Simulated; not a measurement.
# PbO3Ni, a composed functional: a self-consistent calculation at fixed positions

Program: an electronic-structure code (development build), plane waves with its own PAW datasets. The cell is a known structure type with other elements put in, at an estimated volume. It was generated, and needn't be a real material.

## Input

Lengths are in Å, energies in eV and positions fractional. Keys for the starting density, mixing and convergence are left out.

```yaml
crystal:
  lattice:
    - [2.838899, 2.842273, 0.0]
    - [2.838899, -2.842273, 0.0]
    - [0.0, 0.0, -3.985063]
  atoms:
    - { symbol: Pb, position: [0.0, 0.0, 0.0] }
    - { symbol: O, position: [0.482, 0.038, 0.5] }
    - { symbol: O, position: [0.962, 0.518, 0.5] }
    - { symbol: O, position: [0.48, 0.52, 0.0] }
    - { symbol: Ni, position: [0.469, 0.531, 0.5], spin: 2.0 }
kpoints:
  mp_grid: { grid: [5, 5, 5], shift: [0, 0, 0] }
magnetization:
  spin_polarized: true
scf:
  occupations: { method: fermi_dirac, width: 0.0206 }
hamiltonian:
  pseudopotentials: { kind: paw }
  xc:
    exchange: pbe
    correlation: pbe
    exx: { coeff: 0.132, omega: 0.301 }
basis:
  ecutwfc: 420
```

## Result

- Free energy: -19443.8712 eV per cell, -3888.7742 eV per atom (its zero depends on the PAW datasets)
- Energy extrapolated to zero smearing: -19443.8694 eV per cell
- Valence electrons: 50
- k-points at the start of the run: 27
- Spin: collinear
- Total spin moment of the cell: about 0.0 μB

Electrons near each atom are the smooth valence density's integral over a sphere (radii in Å: Pb 1.40, O 0.95, Ni 1.38). The spheres may overlap, only waves up to 11 Å⁻¹ are summed, and the values aren't ionic charges. The spin moments are the program's own, from other spheres that don't overlap.

| Atom | Electrons | Spin moment, μB |
|---|---|---|
| Pb 1 | 11.64 | -0.07 |
| O 2 | 5.54 | -0.30 |
| O 3 | 5.54 | -0.30 |
| O 4 | 5.54 | -0.30 |
| Ni 5 | 17.81 | 0.98 |

Long-wave Fourier components of the smooth valence density, as the integral over the cell of the density times exp(-iG·r), in electrons:

| h k l | d, Å | Re | Im |
|---|---|---|---|
| 0 1 0 | 4.017 | -10.4 | 2.88 |
| 1 0 0 | 4.017 | -10.4 | -2.88 |
| 0 0 1 | 3.985 | -10.6 | 0.00 |
| 1 -1 0 | 2.842 | 15.1 | 3.05 |
| 1 1 0 | 2.839 | 15.8 | 0.00 |
| 0 1 1 | 2.829 | 15.5 | -1.44 |
| 0 1 -1 | 2.829 | 15.5 | -1.44 |
| 1 0 1 | 2.829 | 15.5 | 1.44 |
| 1 0 -1 | 2.829 | 15.5 | 1.44 |
| 1 -1 1 | 2.314 | 4.86 | -1.06 |
| 1 -1 -1 | 2.314 | 4.86 | -1.06 |
| 1 1 1 | 2.312 | 4.48 | 0.00 |
| 1 1 -1 | 2.312 | 4.48 | 0.00 |
| 0 2 0 | 2.009 | 22.4 | -6.76 |

This state isn't known to be the ground state.
